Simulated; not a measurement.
# Se4Na4Cu4, r2SCAN +U: a self-consistent calculation at fixed positions

Program: an electronic-structure code (development build), plane waves with its own PAW datasets. The cell is strained, with displaced atoms. It was generated, and needn't be a real material.

## Input

Lengths are in Å, energies in eV and positions fractional. Keys for the starting density, mixing and convergence are left out.

```yaml
crystal:
  lattice:
    - [4.019583, 0.118205, -6.784103]
    - [0.031977, 4.064162, -0.051837]
    - [4.023185, -0.05425, 6.786268]
  atoms:
    - { symbol: Se, position: [0.256538, 0.257054, 0.987326] }
    - { symbol: Se, position: [0.757847, 0.250478, 0.484496] }
    - { symbol: Se, position: [0.235814, 0.746995, 0.51315] }
    - { symbol: Se, position: [0.732559, 0.744968, 0.014483] }
    - { symbol: Na, position: [0.048515, 0.24675, 0.205015] }
    - { symbol: Na, position: [0.544581, 0.25857, 0.700226] }
    - { symbol: Na, position: [0.450082, 0.753306, 0.296085] }
    - { symbol: Na, position: [0.945813, 0.767757, 0.793884] }
    - { symbol: Cu, position: [0.125445, 0.2451, 0.623284] }
    - { symbol: Cu, position: [0.628136, 0.250749, 0.125158] }
    - { symbol: Cu, position: [0.372903, 0.742574, 0.872199] }
    - { symbol: Cu, position: [0.87596, 0.751309, 0.376818] }
kpoints:
  mp_grid: { grid: [3, 5, 3], shift: [0.5, 0.0, 0.5] }
magnetization:
  spin_polarized: false
scf:
  occupations: { method: fermi_dirac, width: 0.0172 }
  lower_state_search: "off"
hamiltonian:
  pseudopotentials: { kind: paw }
  xc: r2scan
  hubbard:
    projectors: all-electron-ortho-atomic
    sites: [{ species: Cu, l: d, u_eff: 3.56 }]
basis:
  ecutwfc: 500
```

## Result

- Free energy: -54399.7426 eV per cell, -4533.3119 eV per atom (its zero depends on the PAW datasets)
- Energy extrapolated to zero smearing: -54399.7426 eV per cell
- Valence electrons: 176
- k-points at the start of the run: 23
- Spin: not polarised

Electrons near each atom are the smooth valence density's integral over a sphere (radii in Å: Se 1.40, Na 1.40, Cu 1.40). The spheres may overlap, only waves up to 11 Å⁻¹ are summed, and the values aren't ionic charges.

| Atom | Electrons |
|---|---|
| Se 1 | 15.19 |
| Se 2 | 15.21 |
| Se 3 | 15.22 |
| Se 4 | 15.22 |
| Na 5 | 8.31 |
| Na 6 | 8.31 |
| Na 7 | 8.31 |
| Na 8 | 8.30 |
| Cu 9 | 18.51 |
| Cu 10 | 18.53 |
| Cu 11 | 18.51 |
| Cu 12 | 18.52 |

Eigenvalues of the Hubbard occupation matrices (for one spin):

- Cu 9 3d: 0.99 0.99 0.99 0.99 0.99
- Cu 10 3d: 0.99 0.99 0.99 0.99 0.99
- Cu 11 3d: 0.99 0.99 0.99 0.99 0.99
- Cu 12 3d: 0.99 0.99 0.99 0.99 0.99

Long-wave Fourier components of the smooth valence density, as the integral over the cell of the density times exp(-iG·r), in electrons:

| h k l | d, Å | Re | Im |
|---|---|---|---|
| 0 0 1 | 6.920 | -0.84 | -0.21 |
| 1 0 0 | 6.915 | 0.15 | -0.06 |
| 1 0 -1 | 6.784 | -62.4 | 0.47 |
| 0 1 0 | 4.063 | -0.76 | -0.05 |
| 1 0 1 | 4.021 | 0.64 | 0.00 |
| 1 0 -2 | 3.943 | 0.40 | -0.05 |
| 2 0 -1 | 3.940 | 0.00 | -1.05 |
| 1 1 0 | 3.544 | 2.23 | 0.27 |
| 1 1 -1 | 3.525 | -22.9 | -2.02 |
| 0 1 1 | 3.505 | -1.93 | -0.27 |
| 0 1 -1 | 3.503 | -0.70 | 0.00 |
| 1 -1 0 | 3.463 | 2.03 | 0.99 |
| 0 0 2 | 3.460 | 23.5 | -0.28 |
| 2 0 0 | 3.458 | -25.1 | -1.75 |

This state isn't known to be the ground state.
